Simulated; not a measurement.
# S2NaCr, PBE: a self-consistent calculation at fixed positions

Program: an electronic-structure code (development build), plane waves with its own PAW datasets. The cell matches entry 1539842 of the Crystallography Open Database, at 1.047 times its volume per atom.

## Input

Lengths are in Å, energies in eV and positions fractional. Keys for the starting density, mixing and convergence are left out.

```yaml
crystal:
  lattice:
    - [3.56424, 0.0, 0.0]
    - [-1.78212, 3.086723, 0.0]
    - [-1.78212, 1.028908, 6.624135]
  atoms:
    - { symbol: S, position: [0.264, 0.736, 0.792] }
    - { symbol: S, position: [0.736, 0.264, 0.208] }
    - { symbol: Na, position: [0.5, 0.5, 0.5] }
    - { symbol: Cr, position: [0.0, 0.0, 0.0] }
kpoints:
  mp_grid: { grid: [6, 6, 3], shift: [0.0, 0.0, 0.0] }
magnetization:
  spin_polarized: false
scf:
  occupations: { method: fermi_dirac }
  lower_state_search: "off"
hamiltonian:
  pseudopotentials: { kind: paw }
  xc: pbe
basis:
  ecutwfc: 420
```

## Result

- Free energy: -6670.7695 eV per cell, -1667.6924 eV per atom (its zero depends on the PAW datasets)
- Energy extrapolated to zero smearing: -6670.6624 eV per cell
- Valence electrons: 35
- k-points at the start of the run: 34
- Spin: not polarised

Electrons near each atom are the smooth valence density's integral over a sphere (radii in Å: S 1.32, Na 1.40, Cr 1.40). The spheres may overlap, only waves up to 11 Å⁻¹ are summed, and the values aren't ionic charges.

| Atom | Electrons |
|---|---|
| S 1 | 5.36 |
| S 2 | 5.36 |
| Na 3 | 8.32 |
| Cr 4 | 13.22 |

Long-wave Fourier components of the smooth valence density, as its integral over the cell times exp(-iG·r), in electrons:

| h k l | d, Å | Re | Im |
|---|---|---|---|
| 0 0 1 | 6.624 | 7.11 | 0.00 |
| 0 0 2 | 3.312 | 11.4 | 0.00 |
| 1 0 0 | 3.050 | 2.27 | 0.00 |
| 0 1 0 | 3.050 | 2.27 | 0.00 |
| 1 -1 -1 | 3.050 | 2.27 | 0.00 |
| 0 1 1 | 2.948 | 10.8 | 0.00 |
| 1 0 -1 | 2.948 | 10.8 | 0.00 |
| 1 -1 0 | 2.948 | 10.8 | 0.00 |
| 1 0 1 | 2.622 | 18.5 | 0.00 |
| 0 1 -1 | 2.622 | 18.5 | 0.00 |
| 1 -1 -2 | 2.622 | 18.5 | 0.00 |
| 1 -1 1 | 2.438 | 0.54 | 0.00 |
| 0 1 2 | 2.438 | 0.54 | 0.00 |
| 1 0 -2 | 2.438 | 0.54 | 0.00 |

This state isn't known to be the ground state.
